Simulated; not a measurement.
# GaAg3N, a composed functional: a self-consistent calculation at fixed positions

Program: an electronic-structure code (development build), plane waves with its own PAW datasets. The cell is a known structure type with other elements put in, then strained and with its atoms displaced. It was generated, and needn't be a real material.

## Input

Lengths are in Å, energies in eV and positions fractional. Keys for the starting density, mixing and convergence are left out.

```yaml
crystal:
  lattice:
    - [4.433281, 0.217974, -0.002285]
    - [0.217974, 4.340012, 0.036642]
    - [-0.002285, 0.036642, 4.088446]
  atoms:
    - { symbol: Ga, position: [0.970819, 0.973969, 0.992061] }
    - { symbol: Ag, position: [0.018624, 0.489079, 0.517761] }
    - { symbol: Ag, position: [0.529486, 0.000665, 0.503856] }
    - { symbol: Ag, position: [0.499895, 0.494148, 0.966011] }
    - { symbol: "N", position: [0.528034, 0.501832, 0.462984] }
kpoints:
  mp_grid: { grid: [4, 4, 5], shift: [0.0, 0.5, 0.0] }
magnetization:
  spin_polarized: false
scf:
  occupations: { method: fermi_dirac, width: 0.0329 }
  lower_state_search: "off"
hamiltonian:
  pseudopotentials: { kind: paw }
  xc:
    exchange: { pbe: { weight: 1.0, kappa: 0.942, mu: 0.1105 } }
    correlation: pbe
basis:
  ecutwfc: 420
```

## Result

- Free energy: -26614.3743 eV per cell, -5322.8749 eV per atom (its zero depends on the PAW datasets)
- Energy extrapolated to zero smearing: -26614.3712 eV per cell
- Valence electrons: 75
- k-points at the start of the run: 40
- Spin: not polarised

Electrons near each atom are the smooth valence density's integral over a sphere (radii in Å: Ga 1.40, Ag 1.40, N 1.02). The spheres may overlap, only waves up to 11 Å⁻¹ are summed, and the values aren't ionic charges.

| Atom | Electrons |
|---|---|
| Ga 1 | 11.79 |
| Ag 2 | 18.14 |
| Ag 3 | 18.19 |
| Ag 4 | 18.36 |
| N 5 | 4.83 |

Long-wave Fourier components of the smooth valence density, as its integral over the cell times exp(-iG·r), in electrons:

| h k l | d, Å | Re | Im |
|---|---|---|---|
| 1 0 0 | 4.417 | -8.88 | 3.71 |
| 0 1 0 | 4.324 | -8.94 | 0.10 |
| 0 0 1 | 4.088 | -8.76 | 4.82 |
| 1 1 0 | 3.255 | -0.75 | 6.20 |
| 1 0 -1 | 3.004 | -0.50 | 0.57 |
| 0 1 1 | 2.997 | -0.13 | -0.67 |
| 1 0 1 | 2.997 | -0.17 | -0.18 |
| 1 -1 0 | 2.947 | 0.11 | 3.74 |
| 0 1 -1 | 2.945 | -0.38 | 4.37 |
| 1 1 1 | 2.561 | 37.1 | 1.66 |
| 1 1 -1 | 2.532 | 37.7 | 0.54 |
| 1 -1 -1 | 2.406 | 36.1 | -4.16 |
| 1 -1 1 | 2.375 | 35.1 | -2.94 |
| 2 0 0 | 2.208 | 36.6 | -3.75 |

This state isn't known to be the ground state.
